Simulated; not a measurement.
# Ag2F6Pd2, r2SCAN: a self-consistent calculation at fixed positions

Program: an electronic-structure code (development build), plane waves with its own PAW datasets. The cell is a known structure type with other elements put in, at an estimated volume. It was generated, and needn't be a real material.

## Input

Lengths are in Å, energies in eV and positions fractional. Keys for the starting density, mixing and convergence are left out.

```yaml
crystal:
  lattice:
    - [-2.765637, 2.765637, 3.684606]
    - [2.765637, -2.765637, 3.684606]
    - [2.765637, 2.765637, -3.684606]
  atoms:
    - { symbol: Ag, position: [0.5, 0.0, 0.5] }
    - { symbol: Ag, position: [0.0, 0.5, 0.5] }
    - { symbol: F, position: [0.75, 0.25, 0.5] }
    - { symbol: F, position: [0.25, 0.75, 0.5] }
    - { symbol: Pd, position: [0.25, 0.25, 0.0] }
    - { symbol: Pd, position: [0.75, 0.75, 0.0] }
    - { symbol: F, position: [0.73, 0.23, 0.96] }
    - { symbol: F, position: [0.23, 0.27, 0.5] }
    - { symbol: F, position: [0.27, 0.77, 0.04] }
    - { symbol: F, position: [0.77, 0.73, 0.5] }
kpoints:
  mp_grid: { grid: [4, 4, 5], shift: [0.0, 0.0, 0.5] }
magnetization:
  spin_polarized: false
scf:
  occupations: { method: gaussian, width: 0.0109 }
  lower_state_search: "off"
hamiltonian:
  pseudopotentials: { kind: paw }
  xc: r2scan
basis:
  ecutwfc: 500
```

## Result

- Free energy: -34022.3133 eV per cell, -3402.2313 eV per atom (its zero depends on the PAW datasets)
- Energy extrapolated to zero smearing: -34022.3120 eV per cell
- Valence electrons: 116
- k-points at the start of the run: 27
- Spin: not polarised

Electrons near each atom are the smooth valence density's integral over a sphere (radii in Å: Ag 1.40, F 0.96, Pd 1.40). The spheres may overlap, only waves up to 11 Å⁻¹ are summed, and the values aren't ionic charges.

| Atom | Electrons |
|---|---|
| Ag 1 | 19.69 |
| Ag 2 | 19.69 |
| F 3 | 6.90 |
| F 4 | 6.90 |
| Pd 5 | 16.95 |
| Pd 6 | 16.95 |
| F 7 | 6.84 |
| F 8 | 6.84 |
| F 9 | 6.84 |
| F 10 | 6.84 |

Long-wave Fourier components of the smooth valence density, as its integral over the cell times exp(-iG·r), in electrons:

| h k l | d, Å | Re | Im |
|---|---|---|---|
| 0 0 1 | 3.911 | -13.9 | 0.00 |
| 1 -1 0 | 3.911 | -13.9 | 0.00 |
| 1 1 -1 | 3.685 | 13.4 | 0.00 |
| 1 -1 1 | 2.766 | 35.7 | 0.00 |
| 1 -1 -1 | 2.766 | 35.7 | 0.00 |
| 0 2 -1 | 2.682 | -34.5 | 0.00 |
| 1 1 0 | 2.682 | -34.5 | 0.00 |
| 1 1 -2 | 2.682 | -34.5 | 0.00 |
| 2 0 -1 | 2.682 | -34.5 | 0.00 |
| 0 1 1 | 2.345 | 4.45 | 0.00 |
| 0 1 -2 | 2.345 | -4.45 | 0.00 |
| 1 0 1 | 2.345 | -4.45 | 0.00 |
| 1 0 -2 | 2.345 | 4.45 | 0.00 |
| 1 -2 0 | 2.345 | -4.45 | 0.00 |

This state isn't known to be the ground state.
